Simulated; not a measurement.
# NiSnTi, a composed functional: a self-consistent calculation at fixed positions

Program: an electronic-structure code (development build), plane waves with its own PAW datasets. The cell is strained, with displaced atoms. It was generated, and needn't be a real material.

## Input

Lengths are in Å, energies in eV and positions fractional. Keys for the starting density, mixing and convergence are left out.

```yaml
crystal:
  lattice:
    - [-0.015086, 3.029417, 3.025443]
    - [2.981481, 0.011826, 2.998531]
    - [2.952841, 2.973865, 0.040467]
  atoms:
    - { symbol: Ni, position: [0.448201, 0.46673, 0.52114] }
    - { symbol: Sn, position: [0.218424, 0.235873, 0.281886] }
    - { symbol: Ti, position: [0.011746, 0.001314, 0.987347] }
kpoints:
  mp_grid: { grid: [5, 5, 5], shift: [0.5, 0.0, 0.5] }
magnetization:
  spin_polarized: false
scf:
  occupations: { method: fermi_dirac, width: 0.132 }
  lower_state_search: "off"
hamiltonian:
  pseudopotentials: { kind: paw }
  xc: { exchange: r2scan, correlation: pbe }
basis:
  ecutwfc: 500
```

## Result

- Free energy: -14386.2142 eV per cell, -4795.4047 eV per atom (its zero depends on the PAW datasets)
- Energy extrapolated to zero smearing: -14386.1674 eV per cell
- Valence electrons: 44
- k-points at the start of the run: 63
- Spin: not polarised

Electrons near each atom are the smooth valence density's integral over a sphere (radii in Å: Ni 1.38, Sn 1.40, Ti 1.40). The spheres may overlap, only waves up to 11 Å⁻¹ are summed, and the values aren't ionic charges.

| Atom | Electrons |
|---|---|
| Ni 1 | 17.78 |
| Sn 2 | 12.88 |
| Ti 3 | 10.97 |

Long-wave Fourier components of the smooth valence density, as the integral over the cell of the density times exp(-iG·r), in electrons:

| h k l | d, Å | Re | Im |
|---|---|---|---|
| 1 0 0 | 3.487 | -3.92 | -14.3 |
| 1 1 1 | 3.463 | -6.15 | 3.35 |
| 0 1 0 | 3.446 | -5.37 | -12.2 |
| 0 0 1 | 3.402 | -8.23 | -6.26 |
| 1 0 1 | 2.995 | 12.4 | 2.68 |
| 1 1 0 | 2.991 | 11.0 | 4.02 |
| 0 1 1 | 2.974 | 12.6 | 2.48 |
| 2 1 1 | 2.141 | 18.9 | 8.56 |
| 1 -1 0 | 2.126 | 21.8 | 1.56 |
| 1 2 1 | 2.114 | 19.6 | 7.21 |
| 1 0 -1 | 2.104 | 20.0 | 6.21 |
| 1 1 2 | 2.095 | 21.0 | 2.65 |
| 0 1 -1 | 2.093 | 20.6 | 4.78 |
| 2 0 1 | 1.823 | -4.94 | -0.68 |

This state isn't known to be the ground state. Spin polarisation was switched off, and a magnetic state may lie much lower.
